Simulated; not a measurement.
# B4Ti4O12, PBE +U: a self-consistent calculation at fixed positions

Program: an electronic-structure code (development build), plane waves with its own PAW datasets. The cell is a known structure type with other elements put in, at an estimated volume. It was generated, and needn't be a real material.

## Input

Lengths are in Å, energies in eV and positions fractional. Keys for the starting density, mixing and convergence are left out.

```yaml
crystal:
  lattice:
    - [2.38737394, 1.37834937, 4.9863396]
    - [-2.38737394, 4.13504913, 0.0]
    - [2.38737394, 6.89174889, -4.9863396]
  atoms:
    - { symbol: B, position: [0.0, 0.25, 0.25], spin: 0.0 }
    - { symbol: B, position: [0.5, 0.25, 0.75], spin: 0.0 }
    - { symbol: B, position: [0.0, 0.75, 0.75], spin: 0.0 }
    - { symbol: B, position: [0.5, 0.75, 0.25], spin: 0.0 }
    - { symbol: Ti, position: [0.0, 0.0, 0.0], spin: 1.0 }
    - { symbol: Ti, position: [0.5, 0.0, 0.5], spin: 1.0 }
    - { symbol: Ti, position: [0.0, 0.5, 0.5], spin: 1.0 }
    - { symbol: Ti, position: [0.5, 0.5, 0.0], spin: 1.0 }
    - { symbol: O, position: [0.14905, 0.9519, 0.39905], spin: 0.0 }
    - { symbol: O, position: [0.64905, 0.9519, 0.89905], spin: 0.0 }
    - { symbol: O, position: [0.0, 0.5481, 0.25], spin: 0.0 }
    - { symbol: O, position: [0.5, 0.5481, 0.75], spin: 0.0 }
    - { symbol: O, position: [0.35095, 0.25, 0.60095], spin: 0.0 }
    - { symbol: O, position: [0.85095, 0.25, 0.10095], spin: 0.0 }
    - { symbol: O, position: [0.35095, 0.0481, 0.10095], spin: 0.0 }
    - { symbol: O, position: [0.85095, 0.0481, 0.60095], spin: 0.0 }
    - { symbol: O, position: [0.0, 0.4519, 0.75], spin: 0.0 }
    - { symbol: O, position: [0.5, 0.4519, 0.25], spin: 0.0 }
    - { symbol: O, position: [0.14905, 0.75, 0.89905], spin: 0.0 }
    - { symbol: O, position: [0.64905, 0.75, 0.39905], spin: 0.0 }
kpoints:
  mp_grid: { grid: [3, 5, 3], shift: [0.5, 0.0, 0.0] }
magnetization:
  spin_polarized: true
scf:
  occupations: { method: fermi_dirac }
hamiltonian:
  pseudopotentials: { kind: paw }
  xc: pbe
  hubbard:
    projectors: all-electron-ortho-atomic
    sites: [{ species: Ti, l: d, u_eff: 3.41 }]
total_charge: 1
basis:
  ecutwfc: 420
```

## Result

- Free energy: -17454.5107 eV per cell, -872.7255 eV per atom (its zero depends on the PAW datasets)
- Energy extrapolated to zero smearing: -17454.4974 eV per cell
- Valence electrons: 131
- k-points at the start of the run: 23 (the crystal's symmetry wasn't imposed)
- Spin: collinear
- Total spin moment of the cell: about 3.0 μB

Electrons near each atom are the smooth valence density's integral over a sphere (radii in Å: B 1.15, Ti 1.40, O 0.95). The spheres may overlap, only waves up to 11 Å⁻¹ are summed, and the values aren't ionic charges. The spin moments are the program's own, from other spheres that don't overlap.

| Atom | Electrons | Spin moment, μB |
|---|---|---|
| B 1 | 4.72 | 0.00 |
| B 2 | 4.71 | 0.00 |
| B 3 | 4.72 | 0.00 |
| B 4 | 4.71 | 0.00 |
| Ti 5 | 11.00 | 0.73 |
| Ti 6 | 10.84 | 0.12 |
| Ti 7 | 11.00 | 0.73 |
| Ti 8 | 11.00 | 0.74 |
| O 9 | 5.85 | -0.01 |
| O 10 | 5.86 | -0.01 |
| O 11 | 5.86 | -0.01 |
| O 12 | 5.84 | -0.01 |
| O 13 | 5.85 | -0.01 |
| O 14 | 5.86 | -0.01 |
| O 15 | 5.86 | -0.01 |
| O 16 | 5.85 | -0.01 |
| O 17 | 5.86 | -0.01 |
| O 18 | 5.84 | -0.01 |
| O 19 | 5.86 | -0.01 |
| O 20 | 5.85 | -0.01 |

Long-wave Fourier components of the smooth valence density, as its integral over the cell times exp(-iG·r), in electrons:

| h k l | d, Å | Re | Im |
|---|---|---|---|
| 0 0 1 | 7.238 | 0.16 | 0.00 |
| 1 0 0 | 5.547 | 0.13 | 0.00 |
| 1 0 -1 | 4.986 | -0.13 | 0.00 |
| 0 1 1 | 4.775 | 0.12 | 0.00 |
| 1 0 1 | 3.986 | -0.12 | 0.00 |
| 0 1 0 | 3.986 | -0.12 | 0.00 |
| 0 1 2 | 3.986 | -0.12 | 0.00 |
| 0 0 2 | 3.619 | 18.4 | 0.00 |
| 1 -1 -1 | 3.619 | 18.3 | 0.00 |
| 1 1 1 | 3.619 | 18.3 | 0.00 |
| 1 -1 -2 | 3.449 | 0.17 | 0.00 |
| 1 1 0 | 3.449 | 0.17 | 0.00 |
| 1 0 -2 | 3.408 | 0.22 | 0.00 |
| 1 -1 0 | 3.060 | -0.09 | 0.00 |

This state isn't known to be the ground state.
